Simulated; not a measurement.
# Mo2P8, a composed functional: a self-consistent calculation at fixed positions

Program: an electronic-structure code (development build), plane waves with its own PAW datasets. The cell is strained, with displaced atoms. It was generated, and needn't be a real material.

## Input

Lengths are in Å, energies in eV and positions fractional. Keys for the starting density, mixing and convergence are left out.

```yaml
crystal:
  lattice:
    - [5.033575, 0.088863, -0.004421]
    - [2.423635, -5.390147, 0.078517]
    - [1.948157, 0.113257, -5.220349]
  atoms:
    - { symbol: Mo, position: [0.074763, 0.868028, 0.754975] }
    - { symbol: Mo, position: [0.952281, 0.134821, 0.236952] }
    - { symbol: P, position: [0.333506, 0.850374, 0.290101] }
    - { symbol: P, position: [0.839594, 0.823886, 0.168604] }
    - { symbol: P, position: [0.596608, 0.243555, 0.676938] }
    - { symbol: P, position: [0.17005, 0.171342, 0.815807] }
    - { symbol: P, position: [0.483194, 0.555027, 0.831066] }
    - { symbol: P, position: [0.95457, 0.573827, 0.675482] }
    - { symbol: P, position: [0.50462, 0.459386, 0.188201] }
    - { symbol: P, position: [0.036263, 0.459485, 0.336574] }
kpoints:
  mp_grid: { grid: [3, 2, 2], shift: [0, 0, 0] }
magnetization:
  spin_polarized: false
scf:
  occupations: { method: fermi_dirac, width: 0.0208 }
hamiltonian:
  pseudopotentials: { kind: paw }
  xc:
    exchange: pbe
    correlation: pbe
    exx: { coeff: 0.32, omega: 0.257 }
basis:
  ecutwfc: 420
```

## Result

The hybrid ran on the mesh above. Its free energy and density were then corrected to a 4×4×4 mesh, by adding the change that a PBE run showed between the two meshes.

- Free energy: -15965.9550 eV per cell, -1596.5955 eV per atom (its zero depends on the PAW datasets)
- Valence electrons: 68
- k-points at the start of the run: 8
- Spin: not polarised

Electrons near each atom are the smooth valence density's integral over a sphere (radii in Å: Mo 1.40, P 1.39). The spheres may overlap, only waves up to 11 Å⁻¹ are summed, and the values aren't ionic charges.

| Atom | Electrons |
|---|---|
| Mo 1 | 13.65 |
| Mo 2 | 13.74 |
| P 3 | 5.36 |
| P 4 | 5.28 |
| P 5 | 5.27 |
| P 6 | 5.42 |
| P 7 | 5.72 |
| P 8 | 5.53 |
| P 9 | 5.31 |
| P 10 | 5.53 |

Long-wave Fourier components of the smooth valence density, as its integral over the cell times exp(-iG·r), in electrons:

| h k l | d, Å | Re | Im |
|---|---|---|---|
| 0 1 0 | 5.430 | 7.52 | 0.27 |
| 0 0 1 | 5.217 | 1.65 | -0.07 |
| 1 0 0 | 4.359 | 18.2 | -2.75 |
| 1 1 0 | 4.289 | 18.0 | -1.50 |
| 1 0 1 | 4.087 | 5.77 | -1.18 |
| 1 1 1 | 3.962 | -4.55 | 0.04 |
| 0 1 -1 | 3.820 | 10.3 | 1.37 |
| 0 1 1 | 3.707 | -7.07 | -0.47 |
| 1 1 -1 | 2.905 | 8.83 | -1.08 |
| 1 -1 0 | 2.902 | 6.02 | -2.13 |
| 1 0 -1 | 2.900 | -5.94 | 0.88 |
| 1 -1 1 | 2.842 | 20.2 | 0.69 |
| 1 2 0 | 2.841 | 3.68 | -1.88 |
| 1 2 1 | 2.718 | -17.4 | 1.37 |

This state isn't known to be the ground state.
